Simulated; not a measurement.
# PdCs2Cl6, r2SCAN: a self-consistent calculation at fixed positions

Program: an electronic-structure code (development build), plane waves with its own PAW datasets. The cell is a known structure type with other elements put in, then strained and with its atoms displaced. It was generated, and needn't be a real material.

## Input

Lengths are in Å, energies in eV and positions fractional. Keys for the starting density, mixing and convergence are left out.

```yaml
crystal:
  lattice:
    - [0.000876, 5.116893, 5.137434]
    - [5.138487, 0.00331, 5.134999]
    - [5.166966, 5.142938, -0.025169]
  atoms:
    - { symbol: Pd, position: [0.021517, 0.998096, 0.999183] }
    - { symbol: Cs, position: [0.231057, 0.270898, 0.258951] }
    - { symbol: Cs, position: [0.744214, 0.733021, 0.768732] }
    - { symbol: Cl, position: [0.781495, 0.218175, 0.229375] }
    - { symbol: Cl, position: [0.25751, 0.749068, 0.235141] }
    - { symbol: Cl, position: [0.220103, 0.793602, 0.74792] }
    - { symbol: Cl, position: [0.771523, 0.270291, 0.733288] }
    - { symbol: Cl, position: [0.241869, 0.235936, 0.783324] }
    - { symbol: Cl, position: [0.752307, 0.756288, 0.247079] }
kpoints:
  mp_grid: { grid: [3, 3, 3], shift: [0.0, 0.5, 0.0] }
magnetization:
  spin_polarized: false
scf:
  occupations: { method: fermi_dirac }
  lower_state_search: "off"
hamiltonian:
  pseudopotentials: { kind: paw }
  xc: r2scan
basis:
  ecutwfc: 500
```

## Result

- Free energy: -24871.0383 eV per cell, -2763.4487 eV per atom (its zero depends on the PAW datasets)
- Energy extrapolated to zero smearing: -24871.0323 eV per cell
- Valence electrons: 78
- k-points at the start of the run: 14
- Spin: not polarised

Electrons near each atom are the smooth valence density's integral over a sphere (radii in Å: Pd 1.40, Cs 1.40, Cl 1.28). The spheres may overlap, only waves up to 11 Å⁻¹ are summed, and the values aren't ionic charges.

| Atom | Electrons |
|---|---|
| Pd 1 | 17.12 |
| Cs 2 | 6.69 |
| Cs 3 | 6.69 |
| Cl 4 | 6.20 |
| Cl 5 | 6.14 |
| Cl 6 | 6.18 |
| Cl 7 | 6.10 |
| Cl 8 | 6.16 |
| Cl 9 | 6.11 |

Long-wave Fourier components of the smooth valence density, as the integral over the cell of the density times exp(-iG·r), in electrons:

| h k l | d, Å | Re | Im |
|---|---|---|---|
| 0 0 1 | 5.969 | 18.1 | -0.04 |
| 1 1 1 | 5.931 | 18.5 | -1.79 |
| 1 0 0 | 5.929 | 19.3 | -2.05 |
| 0 1 0 | 5.926 | 16.9 | 0.18 |
| 0 1 1 | 5.152 | 14.8 | 0.70 |
| 1 1 0 | 5.149 | 14.1 | -5.26 |
| 1 0 1 | 5.128 | 14.0 | -2.08 |
| 1 0 -1 | 3.652 | 12.4 | -2.45 |
| 1 1 2 | 3.645 | 12.3 | -4.93 |
| 0 1 -1 | 3.641 | 12.4 | 0.14 |
| 1 2 1 | 3.632 | 12.5 | -2.33 |
| 2 1 1 | 3.625 | 12.1 | -1.08 |
| 1 -1 0 | 3.624 | 12.8 | -1.22 |
| 0 1 2 | 3.116 | 11.1 | -0.24 |

This state isn't known to be the ground state.
